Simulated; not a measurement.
# Hg2, PBE: a self-consistent calculation at fixed positions

Program: an electronic-structure code (development build), plane waves with its own PAW datasets. The cell is a known structure type with other elements put in, then strained and with its atoms displaced. It was generated, and needn't be a real material.

## Input

Lengths are in Å, energies in eV and positions fractional. Keys for the starting density, mixing and convergence are left out.

```yaml
crystal:
  lattice:
    - [3.394799, -0.014923, 0.002106]
    - [-1.710323, 2.933943, -0.011379]
    - [0.003326, -0.018827, 5.363062]
  atoms:
    - { symbol: Hg, position: [0.349347, 0.685449, 0.245204] }
    - { symbol: Hg, position: [0.659796, 0.328356, 0.776048] }
kpoints:
  mp_grid: { grid: [6, 6, 4], shift: [0.0, 0.0, 0.5] }
magnetization:
  spin_polarized: false
scf:
  occupations: { method: fermi_dirac }
  lower_state_search: "off"
hamiltonian:
  pseudopotentials: { kind: paw }
  xc: pbe
basis:
  ecutwfc: 420
```

## Result

- Free energy: -27626.8746 eV per cell, -13813.4373 eV per atom (its zero depends on the PAW datasets)
- Energy extrapolated to zero smearing: -27626.8646 eV per cell
- Valence electrons: 40
- k-points at the start of the run: 72
- Spin: not polarised

Electrons near each atom are the smooth valence density's integral over a sphere (radii in Å: Hg 1.40). The spheres may overlap, only waves up to 11 Å⁻¹ are summed, and the values aren't ionic charges.

| Atom | Electrons |
|---|---|
| Hg 1 | 18.49 |
| Hg 2 | 18.49 |

Long-wave Fourier components of the smooth valence density, as its integral over the cell times exp(-iG·r), in electrons:

| h k l | d, Å | Re | Im |
|---|---|---|---|
| 0 0 1 | 5.363 | 3.28 | -0.22 |
| 1 -1 0 | 2.948 | -12.4 | -0.18 |
| 0 1 0 | 2.926 | -10.6 | 0.46 |
| 1 0 0 | 2.925 | -13.7 | 0.40 |
| 0 0 2 | 2.682 | -22.0 | 2.95 |
| 1 -1 1 | 2.588 | 17.7 | -0.92 |
| 1 -1 -1 | 2.578 | -19.7 | -1.60 |
| 0 1 -1 | 2.576 | -20.3 | -0.48 |
| 1 0 -1 | 2.571 | 16.6 | 0.63 |
| 1 0 1 | 2.565 | -18.9 | 1.81 |
| 0 1 1 | 2.561 | 18.3 | -2.02 |
| 1 -1 2 | 1.988 | 10.1 | -1.21 |
| 0 1 -2 | 1.984 | 3.86 | 0.35 |
| 1 0 -2 | 1.979 | 10.8 | 1.14 |

This state isn't known to be the ground state.
